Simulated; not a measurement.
# Ho2Ca, PBE: a self-consistent calculation at fixed positions

Program: an electronic-structure code (development build), plane waves with its own PAW datasets. The cell is a known structure type with other elements put in, then strained and with its atoms displaced. It was generated, and needn't be a real material.

## Input

Lengths are in Å, energies in eV and positions fractional. Keys for the starting density, mixing and convergence are left out.

```yaml
crystal:
  lattice:
    - [0.070953, 4.565332, -0.010466]
    - [4.582384, 0.070953, -0.033204]
    - [2.36729, 2.330947, -5.509281]
  atoms:
    - { symbol: Ho, position: [0.764029, 0.288349, 0.450957] }
    - { symbol: Ho, position: [0.249342, 0.774623, 0.49945] }
    - { symbol: Ca, position: [0.020258, 0.997337, 0.00937] }
kpoints:
  mp_grid: { grid: [4, 4, 4], shift: [0.5, 0.0, 0.0] }
magnetization:
  spin_polarized: false
scf:
  occupations: { method: fermi_dirac, width: 0.1008 }
  lower_state_search: "off"
hamiltonian:
  pseudopotentials: { kind: paw }
  xc: pbe
basis:
  ecutwfc: 420
```

## Result

- Free energy: -24449.4380 eV per cell, -8149.8127 eV per atom (its zero depends on the PAW datasets)
- Energy extrapolated to zero smearing: -24448.7459 eV per cell
- Valence electrons: 52
- k-points at the start of the run: 32
- Spin: not polarised

Electrons near each atom are the smooth valence density's integral over a sphere (radii in Å: Ho 1.40, Ca 1.40). The spheres may overlap, only waves up to 11 Å⁻¹ are summed, and the values aren't ionic charges.

| Atom | Electrons |
|---|---|
| Ho 1 | 19.01 |
| Ho 2 | 19.00 |
| Ca 3 | 8.43 |

Long-wave Fourier components of the smooth valence density, as its integral over the cell times exp(-iG·r), in electrons:

| h k l | d, Å | Re | Im |
|---|---|---|---|
| 0 0 1 | 5.487 | -27.1 | -6.00 |
| 0 1 1 | 4.249 | 3.44 | -0.16 |
| 1 0 1 | 4.220 | 10.3 | -0.92 |
| 1 0 0 | 4.207 | 8.39 | -0.94 |
| 0 1 0 | 4.205 | 5.59 | 0.41 |
| 1 1 1 | 3.284 | -22.4 | 1.38 |
| 1 -1 0 | 3.184 | -21.8 | -5.17 |
| 0 1 2 | 2.879 | 12.0 | 0.23 |
| 1 0 2 | 2.860 | -1.50 | -3.08 |
| 1 0 -1 | 2.848 | 0.06 | 0.69 |
| 0 1 -1 | 2.838 | 9.90 | -1.36 |
| 1 1 2 | 2.835 | 30.6 | 0.63 |
| 1 1 0 | 2.801 | 30.3 | -6.71 |
| 1 -1 -1 | 2.762 | 30.5 | -0.44 |

This state isn't known to be the ground state.
